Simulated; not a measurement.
# O6Li6Te, a composed functional: a self-consistent calculation at fixed positions

Program: an electronic-structure code (development build), plane waves with its own PAW datasets. The cell is disordered. It was generated, and needn't be a real material.

## Input

Lengths are in Å, energies in eV and positions fractional. Keys for the starting density, mixing and convergence are left out.

```yaml
crystal:
  lattice:
    - [5.470542, -0.15089, -0.051238]
    - [-0.847996, 5.435336, -0.616848]
    - [1.091619, 0.409813, 4.644736]
  atoms:
    - { symbol: O, position: [0.864283, 0.206568, 0.490971] }
    - { symbol: O, position: [0.80969, 0.370263, 0.226293] }
    - { symbol: O, position: [0.605914, 0.345852, 0.557914] }
    - { symbol: O, position: [0.266115, 0.809095, 0.532301] }
    - { symbol: O, position: [0.229052, 0.531098, 0.278956] }
    - { symbol: O, position: [0.250254, 0.872819, 0.980524] }
    - { symbol: Li, position: [0.607178, 0.859881, 0.732467] }
    - { symbol: Li, position: [0.943692, 0.741434, 0.33855] }
    - { symbol: Li, position: [0.557501, 0.465283, 0.989744] }
    - { symbol: Li, position: [0.634908, 0.992008, 0.23492] }
    - { symbol: Li, position: [0.229732, 0.154086, 0.289708] }
    - { symbol: Li, position: [0.030553, 0.563318, 0.837389] }
    - { symbol: Te, position: [0.030212, 0.101319, 0.828874] }
kpoints:
  mp_grid: { grid: [4, 4, 4], shift: [0.0, 0.5, 0.0] }
magnetization:
  spin_polarized: false
scf:
  occupations: { method: cold, width: 0.1019 }
  lower_state_search: "off"
hamiltonian:
  pseudopotentials: { kind: paw }
  xc: { exchange: pbe, correlation: pbe }
basis:
  ecutwfc: 420
```

## Result

- Free energy: -11602.4789 eV per cell, -892.4984 eV per atom (its zero depends on the PAW datasets)
- Energy extrapolated to zero smearing: -11602.4817 eV per cell
- Valence electrons: 70
- k-points at the start of the run: 32
- Spin: not polarised

Electrons near each atom are the smooth valence density's integral over a sphere (radii in Å: O 0.95, Li 1.40, Te 1.40). The spheres may overlap, only waves up to 11 Å⁻¹ are summed, and the values aren't ionic charges.

| Atom | Electrons |
|---|---|
| O 1 | 5.58 |
| O 2 | 5.53 |
| O 3 | 5.45 |
| O 4 | 5.44 |
| O 5 | 5.42 |
| O 6 | 5.58 |
| Li 7 | 2.94 |
| Li 8 | 3.07 |
| Li 9 | 2.95 |
| Li 10 | 3.00 |
| Li 11 | 3.24 |
| Li 12 | 3.03 |
| Te 13 | 14.25 |

Long-wave Fourier components of the smooth valence density, as its integral over the cell times exp(-iG·r), in electrons:

| h k l | d, Å | Re | Im |
|---|---|---|---|
| 0 1 0 | 5.445 | 6.24 | -8.62 |
| 1 0 0 | 5.265 | 13.5 | -4.45 |
| 0 0 1 | 4.674 | -2.64 | 1.59 |
| 1 -1 0 | 4.156 | -6.84 | 1.52 |
| 1 0 1 | 3.928 | 5.83 | -0.33 |
| 0 1 -1 | 3.584 | 3.37 | -9.01 |
| 0 1 1 | 3.510 | 5.08 | 14.7 |
| 1 1 0 | 3.498 | 20.8 | -10.9 |
| 1 -1 1 | 3.430 | 6.42 | 9.53 |
| 1 0 -1 | 3.180 | 2.67 | -8.85 |
| 1 1 1 | 2.987 | 4.33 | 0.82 |
| 1 -1 -1 | 2.859 | 7.71 | -9.56 |
| 0 2 0 | 2.722 | 0.19 | 2.56 |
| 1 1 -1 | 2.646 | -9.85 | -10.2 |

This state isn't known to be the ground state.
